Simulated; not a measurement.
# I6Se2Sb2, PBE: a self-consistent calculation at fixed positions

Program: an electronic-structure code (development build), plane waves with its own PAW datasets. The cell is a known structure type with other elements put in, at an estimated volume. It was generated, and needn't be a real material.

## Input

Lengths are in Å, energies in eV and positions fractional. Keys for the starting density, mixing and convergence are left out.

```yaml
crystal:
  lattice:
    - [4.578619, 0.0, 0.0]
    - [2.28931, -7.367865, 0.0]
    - [0.0, 0.0, -11.738095]
  atoms:
    - { symbol: I, position: [0.9224, 0.1552, 0.75] }
    - { symbol: I, position: [0.0776, 0.8448, 0.25] }
    - { symbol: Se, position: [0.2489, 0.5022, 0.75] }
    - { symbol: Se, position: [0.7511, 0.4978, 0.25] }
    - { symbol: I, position: [0.6436, 0.7128, 0.9435] }
    - { symbol: I, position: [0.3564, 0.2872, 0.4435] }
    - { symbol: I, position: [0.3564, 0.2872, 0.0565] }
    - { symbol: I, position: [0.6436, 0.7128, 0.5565] }
    - { symbol: Sb, position: [0.0, 0.0, 0.0] }
    - { symbol: Sb, position: [0.0, 0.0, 0.5] }
kpoints:
  mp_grid: { grid: [4, 3, 2], shift: [0.5, 0.0, 0.5] }
magnetization:
  spin_polarized: false
scf:
  occupations: { method: fermi_dirac }
  lower_state_search: "off"
hamiltonian:
  pseudopotentials: { kind: paw }
  xc: pbe
total_charge: 1
basis:
  ecutwfc: 420
```

## Result

- Free energy: -68987.8609 eV per cell, -6898.7861 eV per atom (its zero depends on the PAW datasets)
- Energy extrapolated to zero smearing: -68987.6100 eV per cell
- Valence electrons: 163
- k-points at the start of the run: 6
- Spin: not polarised

Electrons near each atom are the smooth valence density's integral over a sphere (radii in Å: I 1.40, Se 1.40, Sb 1.40). The spheres may overlap, only waves up to 11 Å⁻¹ are summed, and the values aren't ionic charges.

| Atom | Electrons |
|---|---|
| I 1 | 14.93 |
| I 2 | 14.93 |
| Se 3 | 14.46 |
| Se 4 | 14.46 |
| I 5 | 14.92 |
| I 6 | 14.92 |
| I 7 | 14.92 |
| I 8 | 14.92 |
| Sb 9 | 12.68 |
| Sb 10 | 12.68 |

Long-wave Fourier components of the smooth valence density, as its integral over the cell times exp(-iG·r), in electrons:

| h k l | d, Å | Re | Im |
|---|---|---|---|
| 0 1 0 | 7.368 | -0.07 | 0.00 |
| 0 1 1 | 6.240 | 4.03 | 0.00 |
| 0 1 -1 | 6.240 | -4.03 | 0.00 |
| 0 0 2 | 5.869 | 11.5 | 0.00 |
| 0 1 2 | 4.591 | 25.1 | 0.00 |
| 0 1 -2 | 4.591 | 25.1 | 0.00 |
| 1 1 0 | 4.372 | 13.0 | 0.00 |
| 1 0 0 | 4.372 | 13.0 | 0.00 |
| 1 0 1 | 4.097 | 0.10 | 0.00 |
| 1 0 -1 | 4.097 | -0.10 | 0.00 |
| 1 1 1 | 4.097 | -0.10 | 0.00 |
| 1 1 -1 | 4.097 | 0.10 | 0.00 |
| 0 2 0 | 3.684 | -6.22 | 0.00 |
| 0 2 1 | 3.515 | 28.8 | 0.00 |

This state isn't known to be the ground state.
